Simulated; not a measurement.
# CdI2Br2TlBiS2, r2SCAN: a self-consistent calculation at fixed positions

Program: an electronic-structure code (development build), plane waves with its own PAW datasets. The cell is a stack of two films. It was generated, and needn't be a real material.

## Input

Lengths are in Å, energies in eV and positions fractional. Keys for the starting density, mixing and convergence are left out.

```yaml
crystal:
  lattice:
    - [7.575554, -0.053102, 0.06029]
    - [0.032145, -4.72778, -0.084871]
    - [0.089093, 0.207186, 11.273943]
  atoms:
    - { symbol: Cd, position: [0.959053, 0.720752, 0.31973] }
    - { symbol: I, position: [0.179727, 0.711447, 0.175267] }
    - { symbol: I, position: [0.672014, 0.681637, 0.48374] }
    - { symbol: Br, position: [0.166244, 0.251425, 0.510693] }
    - { symbol: Br, position: [0.709102, 0.251096, 0.177684] }
    - { symbol: Tl, position: [0.72363, 0.643967, 0.93915] }
    - { symbol: Bi, position: [0.156641, 0.117287, 0.919588] }
    - { symbol: S, position: [0.043429, 0.659963, 0.784638] }
    - { symbol: S, position: [0.47293, 0.139706, 0.74226] }
kpoints:
  mp_grid: { grid: [3, 4, 2], shift: [0.0, 0.0, 0.0] }
magnetization:
  spin_polarized: false
scf:
  occupations: { method: cold, width: 0.037 }
  lower_state_search: "off"
hamiltonian:
  pseudopotentials: { kind: paw }
  xc: r2scan
basis:
  ecutwfc: 500
```

## Result

- Free energy: -54589.9123 eV per cell, -6065.5458 eV per atom (its zero depends on the PAW datasets)
- Energy extrapolated to zero smearing: -54589.9123 eV per cell
- Valence electrons: 108
- k-points at the start of the run: 14
- Spin: not polarised

Electrons near each atom are the smooth valence density's integral over a sphere (radii in Å: Cd 1.40, I 1.40, Br 1.40, Tl 1.40, Bi 1.40, S 1.32). The spheres may overlap, only waves up to 11 Å⁻¹ are summed, and the values aren't ionic charges.

| Atom | Electrons |
|---|---|
| Cd 1 | 18.76 |
| I 2 | 15.25 |
| I 3 | 14.95 |
| Br 4 | 5.87 |
| Br 5 | 5.98 |
| Tl 6 | 11.09 |
| Bi 7 | 12.49 |
| S 8 | 5.00 |
| S 9 | 4.82 |

Long-wave Fourier components of the smooth valence density, as its integral over the cell times exp(-iG·r), in electrons:

| h k l | d, Å | Re | Im |
|---|---|---|---|
| 0 0 1 | 11.267 | 3.75 | -16.5 |
| 1 0 0 | 7.574 | 23.9 | 3.05 |
| 1 0 1 | 6.334 | 6.67 | -29.4 |
| 1 0 -1 | 6.239 | 2.49 | 3.72 |
| 0 0 2 | 5.634 | 1.24 | 18.4 |
| 0 1 0 | 4.725 | -9.39 | 32.3 |
| 1 0 2 | 4.556 | -24.2 | 25.4 |
| 1 0 -2 | 4.486 | -3.33 | -0.22 |
| 0 1 -1 | 4.415 | -17.2 | -16.8 |
| 0 1 1 | 4.302 | 29.2 | -0.65 |
| 1 1 0 | 4.035 | -15.5 | 0.80 |
| 1 -1 0 | 3.984 | 13.5 | -28.6 |
| 1 1 -1 | 3.826 | -7.88 | 8.07 |
| 1 -1 1 | 3.803 | -17.3 | 10.8 |

This state isn't known to be the ground state.
